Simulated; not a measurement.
# Yb2Br4, r2SCAN: a self-consistent calculation at fixed positions

Program: an electronic-structure code (development build), plane waves with its own PAW datasets. The cell is strained, with displaced atoms. It was generated, and needn't be a real material.

## Input

Lengths are in Å, energies in eV and positions fractional. Keys for the starting density, mixing and convergence are left out.

```yaml
crystal:
  lattice:
    - [6.767838, -0.066205, -0.062168]
    - [-0.0692, 6.981245, -0.059863]
    - [-0.040976, -0.037749, 4.328939]
  atoms:
    - { symbol: Yb, position: [0.991094, 0.985019, 4.0e-05] }
    - { symbol: Yb, position: [0.510014, 0.489341, 0.511787] }
    - { symbol: Br, position: [0.251212, 0.334848, 0.010762] }
    - { symbol: Br, position: [0.734987, 0.663224, 0.007636] }
    - { symbol: Br, position: [0.7518, 0.150471, 0.500574] }
    - { symbol: Br, position: [0.230651, 0.844953, 0.483406] }
kpoints:
  mp_grid: { grid: [3, 3, 4], shift: [0.5, 0.5, 0.0] }
magnetization:
  spin_polarized: false
scf:
  occupations: { method: fermi_dirac }
  lower_state_search: standard
hamiltonian:
  pseudopotentials: { kind: paw }
  xc: r2scan
basis:
  ecutwfc: 500
```

## Result

- Free energy: -38796.0596 eV per cell, -6466.0099 eV per atom (its zero depends on the PAW datasets)
- Energy extrapolated to zero smearing: -38796.0571 eV per cell
- Valence electrons: 76
- k-points at the start of the run: 19
- Spin: not polarised

Electrons near each atom are the smooth valence density's integral over a sphere (radii in Å: Yb 1.40, Br 1.40). The spheres may overlap, only waves up to 11 Å⁻¹ are summed, and the values aren't ionic charges.

| Atom | Electrons |
|---|---|
| Yb 1 | 22.05 |
| Yb 2 | 22.02 |
| Br 3 | 6.14 |
| Br 4 | 6.18 |
| Br 5 | 6.15 |
| Br 6 | 6.15 |

Long-wave Fourier components of the smooth valence density, as the integral over the cell of the density times exp(-iG·r), in electrons:

| h k l | d, Å | Re | Im |
|---|---|---|---|
| 0 1 0 | 6.979 | 0.70 | 0.63 |
| 1 0 0 | 6.766 | 0.21 | 2.56 |
| 1 -1 0 | 4.907 | 41.2 | -3.39 |
| 1 1 0 | 4.810 | 40.1 | 3.28 |
| 0 0 1 | 4.328 | 0.07 | 0.42 |
| 0 1 -1 | 3.707 | 27.5 | 4.25 |
| 1 0 -1 | 3.678 | 36.1 | 1.20 |
| 0 1 1 | 3.650 | 28.2 | 1.53 |
| 1 0 1 | 3.615 | 34.6 | -1.57 |
| 0 2 0 | 3.490 | 29.3 | 5.64 |
| 2 0 0 | 3.383 | 21.1 | -1.63 |
| 1 1 -1 | 3.259 | -11.2 | 0.56 |
| 1 -1 -1 | 3.248 | 11.2 | 0.82 |
| 1 -1 1 | 3.244 | 11.1 | 3.18 |

This state isn't known to be the ground state.
